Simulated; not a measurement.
# Br6Bi2S2Au, PBE: a self-consistent calculation at fixed positions

Program: an electronic-structure code (development build), plane waves with its own PAW datasets. The cell is a crystal's, with a point defect. It was generated, and needn't be a real material.

## Input

Lengths are in Å, energies in eV and positions fractional. Keys for the starting density, mixing and convergence are left out.

```yaml
crystal:
  lattice:
    - [4.221213, 0.007662, -0.024519]
    - [2.097378, -7.31786, 0.061084]
    - [0.054483, 0.094396, -9.556339]
  atoms:
    - { symbol: Br, position: [0.344598, 0.310495, 0.44392] }
    - { symbol: Br, position: [0.65312, 0.685915, 0.939077] }
    - { symbol: Br, position: [0.635037, 0.710242, 0.544613] }
    - { symbol: Br, position: [0.332451, 0.282054, 0.05314] }
    - { symbol: Bi, position: [0.291459, 0.410894, 0.735269] }
    - { symbol: Bi, position: [0.691804, 0.598262, 0.251315] }
    - { symbol: Br, position: [0.990347, 0.007513, 0.511764] }
    - { symbol: Br, position: [0.945511, 0.988662, 0.012291] }
    - { symbol: S, position: [0.936111, 0.159345, 0.752031] }
    - { symbol: S, position: [0.08244, 0.836081, 0.261485] }
    - { symbol: Au, position: [0.500922, 0.928797, 0.719422] }
kpoints:
  mp_grid: { grid: [5, 3, 2], shift: [0.0, 0.0, 0.0] }
magnetization:
  spin_polarized: false
scf:
  occupations: { method: fermi_dirac, width: 0.1392 }
  lower_state_search: "off"
hamiltonian:
  pseudopotentials: { kind: paw }
  xc: pbe
basis:
  ecutwfc: 420
```

## Result

- Free energy: -56444.5140 eV per cell, -5131.3195 eV per atom (its zero depends on the PAW datasets)
- Energy extrapolated to zero smearing: -56444.3447 eV per cell
- Valence electrons: 103
- k-points at the start of the run: 16
- Spin: not polarised

Electrons near each atom are the smooth valence density's integral over a sphere (radii in Å: Br 1.40, Bi 1.40, S 1.32, Au 1.40). The spheres may overlap, only waves up to 11 Å⁻¹ are summed, and the values aren't ionic charges.

| Atom | Electrons |
|---|---|
| Br 1 | 6.02 |
| Br 2 | 6.01 |
| Br 3 | 6.30 |
| Br 4 | 5.97 |
| Bi 5 | 12.54 |
| Bi 6 | 12.55 |
| Br 7 | 6.03 |
| Br 8 | 5.94 |
| S 9 | 5.19 |
| S 10 | 5.12 |
| Au 11 | 17.89 |

Long-wave Fourier components of the smooth valence density, as its integral over the cell times exp(-iG·r), in electrons:

| h k l | d, Å | Re | Im |
|---|---|---|---|
| 0 0 1 | 9.554 | -5.27 | 17.4 |
| 0 1 0 | 7.321 | 4.11 | 8.14 |
| 0 1 -1 | 5.867 | -9.35 | -15.5 |
| 0 1 1 | 5.756 | 5.76 | 12.9 |
| 0 0 2 | 4.777 | -19.5 | -7.46 |
| 1 0 0 | 4.059 | -15.4 | 0.38 |
| 1 1 0 | 4.052 | -14.3 | -5.52 |
| 0 1 -2 | 4.038 | 4.66 | -0.77 |
| 0 1 2 | 3.965 | 5.13 | -11.7 |
| 1 0 1 | 3.759 | 13.8 | -10.6 |
| 1 1 1 | 3.738 | -2.91 | -11.3 |
| 1 1 -1 | 3.723 | 6.17 | 13.5 |
| 1 0 -1 | 3.714 | -7.48 | 14.4 |
| 0 2 0 | 3.660 | 7.81 | 9.84 |

This state isn't known to be the ground state.
